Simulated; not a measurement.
# YbF3, a composed functional: a self-consistent calculation at fixed positions

Program: an electronic-structure code (development build), plane waves with its own PAW datasets. The system is an isolated atom, molecule or cluster in a periodic box.

## Input

Lengths are in Å, energies in eV and positions fractional. Keys for the starting density, mixing and convergence are left out.

```yaml
crystal:
  lattice:
    - [12.689672, 0.0, 0.0]
    - [0.0, 12.689672, 0.0]
    - [0.0, 0.0, 12.689672]
  atoms:
    - { symbol: Yb, position: [0.5, 0.5, 0.5] }
    - { symbol: F, position: [0.695314724, 0.5, 0.5] }
    - { symbol: F, position: [0.402342638, 0.669147512, 0.5] }
    - { symbol: F, position: [0.402342638, 0.330852488, 0.5] }
kpoints:
  mp_grid: { grid: [1, 1, 1], shift: [0.0, 0.0, 0.0] }
magnetization:
  spin_polarized: false
scf:
  occupations: { method: fermi_dirac }
  lower_state_search: "off"
hamiltonian:
  pseudopotentials: { kind: paw }
  xc: { exchange: slater, correlation: pbe }
basis:
  ecutwfc: 420
```

## Result

- Free energy: -15829.0633 eV per cell, -3957.2658 eV per atom (its zero depends on the PAW datasets)
- Energy extrapolated to zero smearing: -15828.8809 eV per cell
- Valence electrons: 45
- k-points at the start of the run: 1
- Spin: not polarised

Electrons near each atom are the smooth valence density's integral over a sphere (radii in Å: Yb 1.40, F 0.96). The spheres may overlap, only waves up to 11 Å⁻¹ are summed, and the values aren't ionic charges.

| Atom | Electrons |
|---|---|
| Yb 1 | 21.67 |
| F 2 | 6.52 |
| F 3 | 6.52 |
| F 4 | 6.52 |

Long-wave Fourier components of the smooth valence density, as its integral over the cell times exp(-iG·r), in electrons:

| h k l | d, Å | Re | Im |
|---|---|---|---|
| 0 0 1 | 12.690 | -44.1 | 0.00 |
| 0 1 0 | 12.690 | -36.6 | 0.00 |
| 1 0 0 | 12.690 | -36.6 | -1.53 |
| 0 1 1 | 8.973 | 35.9 | 0.00 |
| 0 1 -1 | 8.973 | 35.9 | 0.00 |
| 1 0 1 | 8.973 | 35.9 | 1.50 |
| 1 0 -1 | 8.973 | 35.9 | 1.50 |
| 1 1 0 | 8.973 | 29.8 | -2.74 |
| 1 -1 0 | 8.973 | 29.8 | -2.74 |
| 1 1 1 | 7.326 | -29.3 | 2.68 |
| 1 1 -1 | 7.326 | -29.3 | 2.68 |
| 1 -1 1 | 7.326 | -29.3 | 2.68 |
| 1 -1 -1 | 7.326 | -29.3 | 2.68 |
| 0 0 2 | 6.345 | 41.8 | 0.00 |

This state isn't known to be the ground state.
